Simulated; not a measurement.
# Ag2Gd2, PBE: a self-consistent calculation at fixed positions

Program: an electronic-structure code (development build), plane waves with its own PAW datasets. The cell matches entry 1509359 of the Crystallography Open Database, at 0.975 times its volume per atom.

## Input

Lengths are in Å, energies in eV and positions fractional. Keys for the starting density, mixing and convergence are left out.

```yaml
crystal:
  lattice:
    - [3.62180003, 3.62180003, 0.0]
    - [0.0, 3.62180003, 3.62180003]
    - [3.62180003, 0.0, 3.62180003]
  atoms:
    - { symbol: Ag, position: [0.0, 0.0, 0.0] }
    - { symbol: Ag, position: [0.5, 0.5, 0.5] }
    - { symbol: Gd, position: [0.25, 0.25, 0.25], spin: 7.0 }
    - { symbol: Gd, position: [0.75, 0.75, 0.75], spin: 7.0 }
kpoints:
  mp_grid: { grid: [4, 4, 4], shift: [0.0, 0.0, 0.0] }
magnetization:
  spin_polarized: true
scf:
  occupations: { method: fermi_dirac }
hamiltonian:
  pseudopotentials: { kind: paw }
  xc: pbe
basis:
  ecutwfc: 420
```

## Result

- Free energy: -33846.8601 eV per cell, -8461.7150 eV per atom (its zero depends on the PAW datasets)
- Energy extrapolated to zero smearing: -33846.7814 eV per cell
- Valence electrons: 74
- k-points at the start of the run: 8
- Spin: collinear
- Total spin moment of the cell: about 14.4 μB

Electrons near each atom are the smooth valence density's integral over a sphere (radii in Å: Ag 1.40, Gd 1.40). The spheres may overlap, only waves up to 11 Å⁻¹ are summed, and the values aren't ionic charges. The spin moments are the program's own, from other spheres that don't overlap.

| Atom | Electrons | Spin moment, μB |
|---|---|---|
| Ag 1 | 18.14 | 0.01 |
| Ag 2 | 18.14 | 0.01 |
| Gd 3 | 15.72 | 7.00 |
| Gd 4 | 15.72 | 7.00 |

Long-wave Fourier components of the smooth valence density, as its integral over the cell times exp(-iG·r), in electrons:

| h k l | d, Å | Re | Im |
|---|---|---|---|
| 1 0 1 | 3.622 | 4.52 | 0.00 |
| 1 1 0 | 3.622 | 4.52 | 0.00 |
| 0 1 1 | 3.622 | 4.52 | 0.00 |
| 1 2 1 | 2.561 | 39.9 | 0.00 |
| 0 1 -1 | 2.561 | 39.9 | 0.00 |
| 1 0 -1 | 2.561 | 39.9 | 0.00 |
| 1 1 2 | 2.561 | 39.9 | 0.00 |
| 1 -1 0 | 2.561 | 39.9 | 0.00 |
| 2 1 1 | 2.561 | 39.9 | 0.00 |
| 0 2 0 | 2.091 | 3.43 | 0.00 |
| 0 0 2 | 2.091 | 3.43 | 0.00 |
| 2 0 0 | 2.091 | 3.43 | 0.00 |
| 2 2 2 | 2.091 | 3.43 | 0.00 |
| 2 0 2 | 1.811 | 25.3 | 0.00 |

This state isn't known to be the ground state.
